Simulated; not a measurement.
# Mg2Ga2Ce, PBE +U: a self-consistent calculation at fixed positions

Program: an electronic-structure code (development build), plane waves with its own PAW datasets. The cell is a known structure type with other elements put in, then strained and with its atoms displaced. It was generated, and needn't be a real material.

## Input

Lengths are in Å, energies in eV and positions fractional. Keys for the starting density, mixing and convergence are left out.

```yaml
crystal:
  lattice:
    - [4.255071, 0.109164, 0.032791]
    - [0.109164, 4.38406, 0.093629]
    - [0.044479, 0.127006, 6.01389]
  atoms:
    - { symbol: Mg, position: [0.022682, 0.469724, 0.51068] }
    - { symbol: Mg, position: [0.484424, 0.000454, 0.477103] }
    - { symbol: Ga, position: [0.485743, 0.477733, 0.262346] }
    - { symbol: Ga, position: [0.53431, 0.512595, 0.736068] }
    - { symbol: Ce, position: [0.028361, 0.97755, 0.979296], spin: 1.0 }
kpoints:
  mp_grid: { grid: [4, 4, 3], shift: [0.5, 0.0, 0.0] }
magnetization:
  spin_polarized: true
scf:
  occupations: { method: fermi_dirac }
hamiltonian:
  pseudopotentials: { kind: paw }
  xc: pbe
  hubbard:
    projectors: all-electron-ortho-atomic
    sites: [{ species: Ce, l: f, u: 4.03, j: 0.86 }]
basis:
  ecutwfc: 420
```

## Result

- Free energy: -17989.3499 eV per cell, -3597.8700 eV per atom (its zero depends on the PAW datasets)
- Energy extrapolated to zero smearing: -17989.3096 eV per cell
- Valence electrons: 58
- k-points at the start of the run: 24
- Spin: collinear
- Total spin moment of the cell: about 1.1 μB

Electrons near each atom are the smooth valence density's integral over a sphere (radii in Å: Mg 1.40, Ga 1.40, Ce 1.40). The spheres may overlap, only waves up to 11 Å⁻¹ are summed, and the values aren't ionic charges. The spin moments are the program's own, from other spheres that don't overlap.

| Atom | Electrons | Spin moment, μB |
|---|---|---|
| Mg 1 | 9.26 | 0.00 |
| Mg 2 | 9.21 | 0.00 |
| Ga 3 | 12.15 | 0.00 |
| Ga 4 | 12.15 | 0.00 |
| Ce 5 | 9.21 | 1.03 |

Eigenvalues of the Hubbard occupation matrices (spin up; spin down):

- Ce 5 4f: 0.00 0.01 0.01 0.01 0.01 0.02 0.99; 0.00 0.00 0.01 0.01 0.01 0.01 0.01

Long-wave Fourier components of the smooth valence density, as its integral over the cell times exp(-iG·r), in electrons:

| h k l | d, Å | Re | Im |
|---|---|---|---|
| 0 0 1 | 6.009 | -10.6 | 0.51 |
| 0 1 0 | 4.377 | -14.1 | -1.20 |
| 1 0 0 | 4.251 | -14.1 | -1.92 |
| 0 1 1 | 3.611 | 5.21 | 1.44 |
| 1 0 1 | 3.493 | 4.24 | 3.21 |
| 0 1 -1 | 3.470 | 9.25 | 3.21 |
| 1 0 -1 | 3.448 | 9.94 | -1.79 |
| 1 1 0 | 3.129 | 8.31 | -1.79 |
| 0 0 2 | 3.005 | 0.21 | 2.07 |
| 1 -1 0 | 2.976 | 8.42 | -1.46 |
| 1 1 1 | 2.822 | 20.8 | 1.78 |
| 1 1 -1 | 2.731 | 11.4 | 0.02 |
| 1 -1 -1 | 2.687 | 14.4 | -3.42 |
| 1 -1 1 | 2.647 | 15.4 | -1.59 |

This state isn't known to be the ground state. An open f shell has many self-consistent states, and a run often ends in a higher one.
